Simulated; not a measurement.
# CdIn2As4, PBEsol with spin-orbit coupling: a self-consistent calculation at fixed positions

Program: an electronic-structure code (development build), plane waves with its own PAW datasets. The cell is a known structure type with other elements put in, at an estimated volume. It was generated, and needn't be a real material.

## Input

Lengths are in Å, energies in eV and positions fractional. Keys for the starting density, mixing and convergence are left out.

```yaml
crystal:
  lattice:
    - [0.0, 5.690979, 0.0]
    - [5.690979, 0.0, 0.0]
    - [2.845489, 2.845489, -5.686852]
  atoms:
    - { symbol: Cd, position: [0.0, 0.0, 0.0] }
    - { symbol: In, position: [0.5, 0.5, 0.0] }
    - { symbol: In, position: [0.75, 0.25, 0.5] }
    - { symbol: As, position: [0.37, 0.39, 0.74] }
    - { symbol: As, position: [0.61, 0.11, 0.26] }
    - { symbol: As, position: [0.89, 0.87, 0.74] }
    - { symbol: As, position: [0.13, 0.63, 0.26] }
kpoints:
  mp_grid: { grid: [4, 4, 3], shift: [0.0, 0.0, 0.5] }
magnetization:
  noncollinear: true
  spin_orbit: true
scf:
  occupations: { method: fermi_dirac }
hamiltonian:
  pseudopotentials: { kind: paw_fr }
  xc: pbesol
basis:
  ecutwfc: 420
```

## Result

- Free energy: -38490.8863 eV per cell, -5498.6980 eV per atom (its zero depends on the PAW datasets)
- Energy extrapolated to zero smearing: -38490.8038 eV per cell
- Valence electrons: 106
- k-points at the start of the run: 26
- Spin: spinor wavefunctions, with every site's spin moment under 0.01 μB

Electrons near each atom are the smooth valence density's integral over a sphere (radii in Å: Cd 1.40, In 1.40, As 1.40). The spheres may overlap, only waves up to 11 Å⁻¹ are summed, and the values aren't ionic charges.

| Atom | Electrons |
|---|---|
| Cd 1 | 19.04 |
| In 2 | 11.77 |
| In 3 | 11.78 |
| As 4 | 14.07 |
| As 5 | 14.06 |
| As 6 | 14.07 |
| As 7 | 14.06 |

Long-wave Fourier components of the smooth valence density, as its integral over the cell times exp(-iG·r), in electrons:

| h k l | d, Å | Re | Im |
|---|---|---|---|
| 0 0 1 | 5.687 | 14.3 | 0.00 |
| 0 1 1 | 5.089 | 6.68 | 8.05 |
| 1 0 1 | 5.089 | 6.68 | -8.05 |
| 0 1 0 | 5.089 | 6.68 | -8.05 |
| 1 0 0 | 5.089 | 6.68 | 8.05 |
| 1 1 1 | 4.024 | 15.5 | 0.00 |
| 1 -1 0 | 4.024 | 15.5 | 0.00 |
| 1 1 0 | 3.285 | 30.4 | 42.2 |
| 1 1 2 | 3.285 | 30.4 | -42.2 |
| 1 -1 1 | 3.285 | 30.4 | 42.2 |
| 1 -1 -1 | 3.285 | 30.4 | -42.2 |
| 0 1 -1 | 3.155 | 6.00 | 9.50 |
| 1 0 -1 | 3.155 | 6.00 | -9.50 |
| 0 1 2 | 3.155 | 6.00 | -9.50 |

This state isn't known to be the ground state.
